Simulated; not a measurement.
# Cd2Te4In2, PBE: a self-consistent calculation at fixed positions

Program: an electronic-structure code (development build), plane waves with its own PAW datasets. The cell is a known structure type with other elements put in, at an estimated volume. It was generated, and needn't be a real material.

## Input

Lengths are in Å, energies in eV and positions fractional. Keys for the starting density, mixing and convergence are left out.

```yaml
crystal:
  lattice:
    - [-4.1963, 4.1963, 3.556559]
    - [4.1963, -4.1963, 3.556559]
    - [4.1963, 4.1963, -3.556559]
  atoms:
    - { symbol: Cd, position: [0.25, 0.25, 0.0] }
    - { symbol: Cd, position: [0.75, 0.75, 0.0] }
    - { symbol: Te, position: [0.68, 0.18, 0.86] }
    - { symbol: Te, position: [0.18, 0.32, 0.5] }
    - { symbol: Te, position: [0.32, 0.82, 0.14] }
    - { symbol: Te, position: [0.82, 0.68, 0.5] }
    - { symbol: In, position: [0.75, 0.25, 0.5] }
    - { symbol: In, position: [0.25, 0.75, 0.5] }
kpoints:
  mp_grid: { grid: [4, 4, 3], shift: [0.5, 0.5, 0.5] }
magnetization:
  spin_polarized: false
scf:
  occupations: { method: fermi_dirac }
  lower_state_search: "off"
hamiltonian:
  pseudopotentials: { kind: paw }
  xc: pbe
basis:
  ecutwfc: 420
```

## Result

- Free energy: -55625.3472 eV per cell, -6953.1684 eV per atom (its zero depends on the PAW datasets)
- Energy extrapolated to zero smearing: -55625.2874 eV per cell
- Valence electrons: 130
- k-points at the start of the run: 16
- Spin: not polarised

Electrons near each atom are the smooth valence density's integral over a sphere (radii in Å: Cd 1.40, Te 1.40, In 1.40). The spheres may overlap, only waves up to 11 Å⁻¹ are summed, and the values aren't ionic charges.

| Atom | Electrons |
|---|---|
| Cd 1 | 18.51 |
| Cd 2 | 18.51 |
| Te 3 | 14.10 |
| Te 4 | 14.10 |
| Te 5 | 14.10 |
| Te 6 | 14.10 |
| In 7 | 11.51 |
| In 8 | 11.51 |

Long-wave Fourier components of the smooth valence density, as its integral over the cell times exp(-iG·r), in electrons:

| h k l | d, Å | Re | Im |
|---|---|---|---|
| 0 0 1 | 5.934 | 3.69 | 0.00 |
| 1 -1 0 | 5.934 | 3.69 | 0.00 |
| 1 -1 1 | 4.196 | 20.8 | 0.00 |
| 1 -1 -1 | 4.196 | 20.8 | 0.00 |
| 1 1 -1 | 3.557 | -3.80 | 0.00 |
| 0 1 1 | 3.320 | 28.5 | 0.00 |
| 0 1 -2 | 3.320 | -28.5 | 0.00 |
| 1 0 1 | 3.320 | -28.5 | 0.00 |
| 1 0 -2 | 3.320 | 28.5 | 0.00 |
| 1 -2 0 | 3.320 | -28.5 | 0.00 |
| 1 -2 1 | 3.320 | 28.5 | 0.00 |
| 2 -1 0 | 3.320 | 28.5 | 0.00 |
| 2 -1 -1 | 3.320 | -28.5 | 0.00 |
| 0 2 -1 | 3.051 | -18.8 | 0.00 |

This state isn't known to be the ground state.
